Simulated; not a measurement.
# Pt3ZnHf2, a composed functional: a self-consistent calculation at fixed positions

Program: an electronic-structure code (development build), plane waves with its own PAW datasets. The cell is a known structure type with other elements put in, at an estimated volume, with no exact symmetry. It was generated, and needn't be a real material.

## Input

Lengths are in Å, energies in eV and positions fractional. Keys for the starting density, mixing and convergence are left out.

```yaml
crystal:
  lattice:
    - [3.64891288, 0.02266565, -0.00883284]
    - [0.02266565, 3.66072887, -0.03116997]
    - [-0.01935904, -0.06831231, 8.1190134]
  atoms:
    - { symbol: Pt, position: [0.448016, 0.505782, 0.009489] }
    - { symbol: Zn, position: [0.983973, 0.946184, 0.98514] }
    - { symbol: Hf, position: [0.002599, 0.45362, 0.734161] }
    - { symbol: Hf, position: [0.557713, 0.00545, 0.267475] }
    - { symbol: Pt, position: [0.033675, 0.479779, 0.394261] }
    - { symbol: Pt, position: [0.499933, 0.027787, 0.61958] }
kpoints:
  mp_grid: { grid: [5, 5, 3], shift: [0.0, 0.0, 0.5] }
magnetization:
  spin_polarized: false
scf:
  occupations: { method: fermi_dirac }
  lower_state_search: "off"
hamiltonian:
  pseudopotentials: { kind: paw }
  xc:
    exchange: { pbe: { weight: 1.0, kappa: 0.529, mu: 0.2774 } }
    correlation: { pbe: { weight: 1.0, beta: 0.0813 } }
basis:
  ecutwfc: 420
```

## Result

- Free energy: -72633.2318 eV per cell, -12105.5386 eV per atom (its zero depends on the PAW datasets)
- Energy extrapolated to zero smearing: -72633.1698 eV per cell
- Valence electrons: 118
- k-points at the start of the run: 38
- Spin: not polarised

Electrons near each atom are the smooth valence density's integral over a sphere (radii in Å: Pt 1.40, Zn 1.40, Hf 1.40). The spheres may overlap, only waves up to 11 Å⁻¹ are summed, and the values aren't ionic charges.

| Atom | Electrons |
|---|---|
| Pt 1 | 17.15 |
| Zn 2 | 11.72 |
| Hf 3 | 24.14 |
| Hf 4 | 24.01 |
| Pt 5 | 17.05 |
| Pt 6 | 17.10 |

Long-wave Fourier components of the smooth valence density, as its integral over the cell times exp(-iG·r), in electrons:

| h k l | d, Å | Re | Im |
|---|---|---|---|
| 0 0 1 | 8.118 | -2.53 | 1.20 |
| 0 0 2 | 4.059 | -12.8 | 0.26 |
| 0 1 0 | 3.660 | -3.26 | -6.58 |
| 1 0 0 | 3.649 | -1.79 | 0.77 |
| 0 1 -1 | 3.358 | -8.01 | 26.0 |
| 1 0 -1 | 3.334 | -7.83 | -23.4 |
| 1 0 1 | 3.322 | 2.15 | 20.1 |
| 0 1 1 | 3.316 | 1.89 | -12.4 |
| 0 1 -2 | 2.741 | -2.91 | 17.7 |
| 1 0 -2 | 2.720 | -1.08 | -23.4 |
| 1 0 2 | 2.707 | -0.77 | 6.99 |
| 0 0 3 | 2.706 | 37.5 | -1.08 |
| 0 1 2 | 2.696 | -6.34 | -2.18 |
| 1 1 0 | 2.600 | -32.0 | 10.1 |

This state isn't known to be the ground state.
